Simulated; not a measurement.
# O6Sb, HSE06: a self-consistent calculation at fixed positions

Program: an electronic-structure code (development build), plane waves with its own PAW datasets. The system is an isolated atom, molecule or cluster in a periodic box.

## Input

Lengths are in Å, energies in eV and positions fractional. Keys for the starting density, mixing and convergence are left out.

```yaml
crystal:
  lattice:
    - [10.652636, 0.0, 0.0]
    - [0.0, 10.31742, 0.0]
    - [0.0, 0.0, 10.260698]
  atoms:
    - { symbol: O, position: [0.450710676, 0.624122073, 0.356940713] }
    - { symbol: O, position: [0.343807938, 0.546481738, 0.588989585] }
    - { symbol: O, position: [0.403444057, 0.35497838, 0.406468835] }
    - { symbol: O, position: [0.596410676, 0.64502162, 0.582340067] }
    - { symbol: O, position: [0.656192062, 0.45631665, 0.407660756] }
    - { symbol: O, position: [0.547216798, 0.3884912, 0.643059287] }
    - { symbol: Sb, position: [0.499210615, 0.503202883, 0.490243844] }
kpoints:
  mp_grid: { grid: [1, 1, 1], shift: [0, 0, 0] }
magnetization:
  spin_polarized: true
scf:
  occupations: { method: fermi_dirac }
hamiltonian:
  pseudopotentials: { kind: paw }
  xc: hse06
basis:
  ecutwfc: 420
```

## Result

- Free energy: -9869.5283 eV per cell, -1409.9326 eV per atom (its zero depends on the PAW datasets)
- Valence electrons: 51
- k-points at the start of the run: 1
- Spin: collinear
- Total spin moment of the cell: about 7.0 μB

Electrons near each atom are the smooth valence density's integral over a sphere (radii in Å: O 0.95, Sb 1.40). The spheres may overlap, only waves up to 11 Å⁻¹ are summed, and the values aren't ionic charges. The spin moments are the program's own, from other spheres that don't overlap.

| Atom | Electrons | Spin moment, μB |
|---|---|---|
| O 1 | 5.41 | 0.85 |
| O 2 | 5.36 | 0.94 |
| O 3 | 5.34 | 0.98 |
| O 4 | 5.26 | 1.23 |
| O 5 | 5.40 | 0.86 |
| O 6 | 5.26 | 1.23 |
| Sb 7 | 13.97 | -0.03 |

Long-wave Fourier components of the smooth valence density, as its integral over the cell times exp(-iG·r), in electrons:

| h k l | d, Å | Re | Im |
|---|---|---|---|
| 1 0 0 | 10.653 | -41.2 | -0.25 |
| 0 1 0 | 10.317 | -40.9 | 0.70 |
| 0 0 1 | 10.261 | -40.9 | -1.46 |
| 1 1 0 | 7.411 | 32.7 | -0.56 |
| 1 -1 0 | 7.411 | 33.1 | 0.70 |
| 1 0 1 | 7.390 | 32.1 | 1.40 |
| 1 0 -1 | 7.390 | 34.0 | -1.14 |
| 0 1 1 | 7.275 | 33.0 | 0.24 |
| 0 1 -1 | 7.275 | 33.8 | -1.66 |
| 1 1 1 | 6.008 | -28.1 | -0.20 |
| 1 1 -1 | 6.008 | -24.4 | 1.36 |
| 1 -1 1 | 6.008 | -27.5 | -1.54 |
| 1 -1 -1 | 6.008 | -27.6 | 0.19 |
| 2 0 0 | 5.326 | 20.3 | 0.39 |

This state isn't known to be the ground state.
